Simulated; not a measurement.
# SmNi2Sn2, PBE: a self-consistent calculation at fixed positions

Program: an electronic-structure code (development build), plane waves with its own PAW datasets. The cell matches entry 1539398 of the Crystallography Open Database, at 0.996 times its volume per atom.

## Input

Lengths are in Å, energies in eV and positions fractional. Keys for the starting density, mixing and convergence are left out.

```yaml
crystal:
  lattice:
    - [0.0, 4.385604, 0.0]
    - [4.385604, 0.0, 0.0]
    - [2.192802, 2.192802, -5.038801]
  atoms:
    - { symbol: Sm, position: [0.0, 0.0, 0.0] }
    - { symbol: Ni, position: [0.75, 0.25, 0.5] }
    - { symbol: Ni, position: [0.25, 0.75, 0.5] }
    - { symbol: Sn, position: [0.375, 0.375, 0.25] }
    - { symbol: Sn, position: [0.625, 0.625, 0.75] }
kpoints:
  mp_grid: { grid: [5, 5, 4], shift: [0.0, 0.0, 0.0] }
magnetization:
  spin_polarized: false
scf:
  occupations: { method: fermi_dirac }
  lower_state_search: "off"
hamiltonian:
  pseudopotentials: { kind: paw }
  xc: pbe
basis:
  ecutwfc: 420
```

## Result

- Free energy: -31969.6705 eV per cell, -6393.9341 eV per atom (its zero depends on the PAW datasets)
- Energy extrapolated to zero smearing: -31969.2263 eV per cell
- Valence electrons: 80
- k-points at the start of the run: 33
- Spin: not polarised

Electrons near each atom are the smooth valence density's integral over a sphere (radii in Å: Sm 1.40, Ni 1.38, Sn 1.40). The spheres may overlap, only waves up to 11 Å⁻¹ are summed, and the values aren't ionic charges.

| Atom | Electrons |
|---|---|
| Sm 1 | 13.64 |
| Ni 2 | 17.75 |
| Ni 3 | 17.75 |
| Sn 4 | 12.63 |
| Sn 5 | 12.63 |

Long-wave Fourier components of the smooth valence density, as its integral over the cell times exp(-iG·r), in electrons:

| h k l | d, Å | Re | Im |
|---|---|---|---|
| 0 0 1 | 5.039 | -20.0 | 0.00 |
| 0 1 0 | 4.021 | -3.31 | 0.00 |
| 0 1 1 | 4.021 | -3.32 | 0.00 |
| 1 0 0 | 4.021 | -3.31 | 0.00 |
| 1 0 1 | 4.021 | -3.32 | 0.00 |
| 1 1 1 | 3.101 | -2.07 | 0.00 |
| 1 -1 0 | 3.101 | -2.07 | 0.00 |
| 0 1 2 | 2.667 | 17.9 | 0.00 |
| 0 1 -1 | 2.667 | 17.9 | 0.00 |
| 1 0 2 | 2.667 | 17.9 | 0.00 |
| 1 0 -1 | 2.667 | 17.9 | 0.00 |
| 1 1 0 | 2.641 | 33.0 | 0.00 |
| 1 1 2 | 2.641 | 33.0 | 0.00 |
| 1 -1 1 | 2.641 | 33.0 | 0.00 |

This state isn't known to be the ground state.
